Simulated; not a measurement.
# AlGa, r2SCAN: a self-consistent calculation at fixed positions

Program: an electronic-structure code (development build), plane waves with its own PAW datasets. The cell is a known structure type with other elements put in, at an estimated volume. It was generated, and needn't be a real material.

## Input

Lengths are in Å, energies in eV and positions fractional. Keys for the starting density, mixing and convergence are left out.

```yaml
crystal:
  lattice:
    - [0.0, 2.730733, 2.730733]
    - [2.730733, 0.0, 2.730733]
    - [2.730733, 2.730733, 0.0]
  atoms:
    - { symbol: Al, position: [0.0, 0.0, 0.0] }
    - { symbol: Ga, position: [0.25, 0.25, 0.25] }
kpoints:
  mp_grid: { grid: [6, 6, 6], shift: [0.0, 0.0, 0.0] }
magnetization:
  spin_polarized: false
scf:
  occupations: { method: fermi_dirac }
  lower_state_search: "off"
hamiltonian:
  pseudopotentials: { kind: paw }
  xc: r2scan
basis:
  ecutwfc: 500
```

## Result

- Free energy: -4329.2928 eV per cell, -2164.6464 eV per atom (its zero depends on the PAW datasets)
- Energy extrapolated to zero smearing: -4329.2703 eV per cell
- Valence electrons: 16
- k-points at the start of the run: 16
- Spin: not polarised

Electrons near each atom are the smooth valence density's integral over a sphere (radii in Å: Al 1.40, Ga 1.40). The spheres may overlap, only waves up to 11 Å⁻¹ are summed, and the values aren't ionic charges.

| Atom | Electrons |
|---|---|
| Al 1 | 2.28 |
| Ga 2 | 12.41 |

Long-wave Fourier components of the smooth valence density, as its integral over the cell times exp(-iG·r), in electrons:

| h k l | d, Å | Re | Im |
|---|---|---|---|
| 0 1 0 | 3.153 | 0.57 | -9.34 |
| 1 0 0 | 3.153 | 0.57 | -9.34 |
| 1 1 1 | 3.153 | 0.57 | 9.34 |
| 0 0 1 | 3.153 | 0.57 | -9.34 |
| 0 1 1 | 2.731 | -8.30 | 0.00 |
| 1 0 1 | 2.731 | -8.30 | 0.00 |
| 1 1 0 | 2.731 | -8.30 | 0.00 |
| 0 1 -1 | 1.931 | 6.58 | 0.00 |
| 1 0 -1 | 1.931 | 6.58 | 0.00 |
| 1 1 2 | 1.931 | 6.58 | 0.00 |
| 1 2 1 | 1.931 | 6.58 | 0.00 |
| 1 -1 0 | 1.931 | 6.58 | 0.00 |
| 2 1 1 | 1.931 | 6.58 | 0.00 |
| 2 2 1 | 1.647 | -0.17 | -5.81 |

This state isn't known to be the ground state.
